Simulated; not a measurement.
# F6KYRb2, revPBE: a self-consistent calculation at fixed positions

Program: an electronic-structure code (development build), plane waves with its own PAW datasets. The cell is a slab in vacuum. It was generated, and needn't be a real material.

## Input

Lengths are in Å, energies in eV and positions fractional. Keys for the starting density, mixing and convergence are left out.

```yaml
crystal:
  lattice:
    - [6.440353, 0.0, 0.0]
    - [-3.205773, -5.599634, 0.0]
    - [0.0, 0.0, 20.85741668]
  atoms:
    - { symbol: F, position: [0.955005, 0.074976, 0.58859878] }
    - { symbol: F, position: [0.941557, 0.517653, 0.58575648] }
    - { symbol: F, position: [0.6476, 0.374507, 0.47325474] }
    - { symbol: F, position: [0.656856, 0.905818, 0.47352472] }
    - { symbol: F, position: [0.083398, 0.347769, 0.4719001] }
    - { symbol: F, position: [0.492894, 0.057796, 0.59059076] }
    - { symbol: K, position: [0.448753, 0.544543, 0.4075289] }
    - { symbol: "Y", position: [0.773467, 0.19895, 0.53141802] }
    - { symbol: Rb, position: [0.463413, 0.543055, 0.5924711] }
    - { symbol: Rb, position: [0.124506, 0.868526, 0.46922644] }
kpoints:
  mp_grid: { grid: [3, 3, 1], shift: [0.5, 0.0, 0.0] }
magnetization:
  spin_polarized: false
scf:
  occupations: { method: methfessel_paxton, width: 0.0793 }
  lower_state_search: "off"
hamiltonian:
  pseudopotentials: { kind: paw }
  xc: revpbe
efield:
  axis: 3
  dipole_correction: true
basis:
  ecutwfc: 420
```

## Result

- Free energy: -16811.5689 eV per cell, -1681.1569 eV per atom (its zero depends on the PAW datasets)
- Energy extrapolated to zero smearing: -16811.5689 eV per cell
- Valence electrons: 80
- k-points at the start of the run: 5
- Spin: not polarised

Electrons near each atom are the smooth valence density's integral over a sphere (radii in Å: F 0.96, K 1.40, Y 1.40, Rb 1.40). The spheres may overlap, only waves up to 11 Å⁻¹ are summed, and the values aren't ionic charges.

| Atom | Electrons |
|---|---|
| F 1 | 6.72 |
| F 2 | 6.71 |
| F 3 | 6.75 |
| F 4 | 6.76 |
| F 5 | 6.74 |
| F 6 | 6.74 |
| K 7 | 7.89 |
| Y 8 | 9.55 |
| Rb 9 | 7.44 |
| Rb 10 | 7.44 |

Long-wave Fourier components of the smooth valence density, as its integral over the cell times exp(-iG·r), in electrons:

| h k l | d, Å | Re | Im |
|---|---|---|---|
| 0 0 1 | 20.857 | -72.5 | 8.19 |
| 0 0 2 | 10.429 | 52.7 | -12.6 |
| 0 0 3 | 6.952 | -27.3 | 11.1 |
| 0 1 0 | 5.600 | -3.66 | -10.4 |
| 1 0 0 | 5.589 | -3.15 | 11.3 |
| 1 -1 0 | 5.577 | -4.62 | 9.92 |
| 0 1 1 | 5.408 | 6.39 | 13.6 |
| 0 1 -1 | 5.408 | -1.39 | 6.44 |
| 1 0 1 | 5.399 | -1.81 | -8.24 |
| 1 0 -1 | 5.399 | 5.55 | -13.9 |
| 1 -1 1 | 5.388 | 5.55 | -13.7 |
| 1 -1 -1 | 5.388 | 4.95 | -3.85 |
| 0 0 4 | 5.214 | 4.40 | -3.90 |
| 0 1 2 | 4.933 | -6.28 | -15.0 |

This state isn't known to be the ground state.
